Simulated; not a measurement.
# Mg4S2Si2, PBE: a self-consistent calculation at fixed positions

Program: an electronic-structure code (development build), plane waves with its own PAW datasets. The cell is a known structure type with other elements put in, at an estimated volume. It was generated, and needn't be a real material.

## Input

Lengths are in Å, energies in eV and positions fractional. Keys for the starting density, mixing and convergence are left out.

```yaml
crystal:
  lattice:
    - [2.225338, 3.854397, 0.0]
    - [-2.225338, 3.854397, 0.0]
    - [0.0, 0.0, 8.936925]
  atoms:
    - { symbol: Mg, position: [0.33333, 0.33334, 0.5782] }
    - { symbol: Mg, position: [0.66666, 0.66667, 0.0782] }
    - { symbol: Mg, position: [0.33333, 0.33334, 0.9218] }
    - { symbol: Mg, position: [0.66667, 0.66667, 0.4218] }
    - { symbol: S, position: [0.33333, 0.33334, 0.25] }
    - { symbol: S, position: [0.66666, 0.66667, 0.75] }
    - { symbol: Si, position: [0.0, 0.0, 0.25] }
    - { symbol: Si, position: [0.0, 0.0, 0.75] }
kpoints:
  mp_grid: { grid: [5, 5, 2], shift: [0.0, 0.0, 0.0] }
magnetization:
  spin_polarized: false
scf:
  occupations: { method: fermi_dirac }
  lower_state_search: "off"
hamiltonian:
  pseudopotentials: { kind: paw }
  xc: pbe
basis:
  ecutwfc: 420
```

## Result

- Free energy: -10768.8496 eV per cell, -1346.1062 eV per atom (its zero depends on the PAW datasets)
- Energy extrapolated to zero smearing: -10768.7791 eV per cell
- Valence electrons: 60
- k-points at the start of the run: 10
- Spin: not polarised

Electrons near each atom are the smooth valence density's integral over a sphere (radii in Å: Mg 1.40, S 1.32, Si 1.40). The spheres may overlap, only waves up to 11 Å⁻¹ are summed, and the values aren't ionic charges.

| Atom | Electrons |
|---|---|
| Mg 1 | 8.88 |
| Mg 2 | 8.88 |
| Mg 3 | 8.88 |
| Mg 4 | 8.88 |
| S 5 | 5.28 |
| S 6 | 5.28 |
| Si 7 | 3.08 |
| Si 8 | 3.08 |

Long-wave Fourier components of the smooth valence density, as its integral over the cell times exp(-iG·r), in electrons:

| h k l | d, Å | Re | Im |
|---|---|---|---|
| 0 0 2 | 4.468 | 5.60 | 0.00 |
| 1 0 0 | 3.854 | -15.5 | 0.00 |
| 0 1 0 | 3.854 | -15.5 | 0.00 |
| 1 1 0 | 3.854 | -15.5 | 0.00 |
| 1 0 1 | 3.539 | 6.67 | 0.00 |
| 1 0 -1 | 3.539 | -6.67 | 0.00 |
| 0 1 1 | 3.539 | 6.67 | 0.00 |
| 0 1 -1 | 3.539 | -6.67 | 0.00 |
| 1 1 1 | 3.539 | -6.67 | 0.00 |
| 1 1 -1 | 3.539 | 6.67 | 0.00 |
| 0 1 2 | 2.919 | -7.02 | 0.00 |
| 0 1 -2 | 2.919 | -7.02 | 0.00 |
| 1 0 2 | 2.919 | -7.02 | 0.00 |
| 1 0 -2 | 2.919 | -7.02 | 0.00 |

This state isn't known to be the ground state.
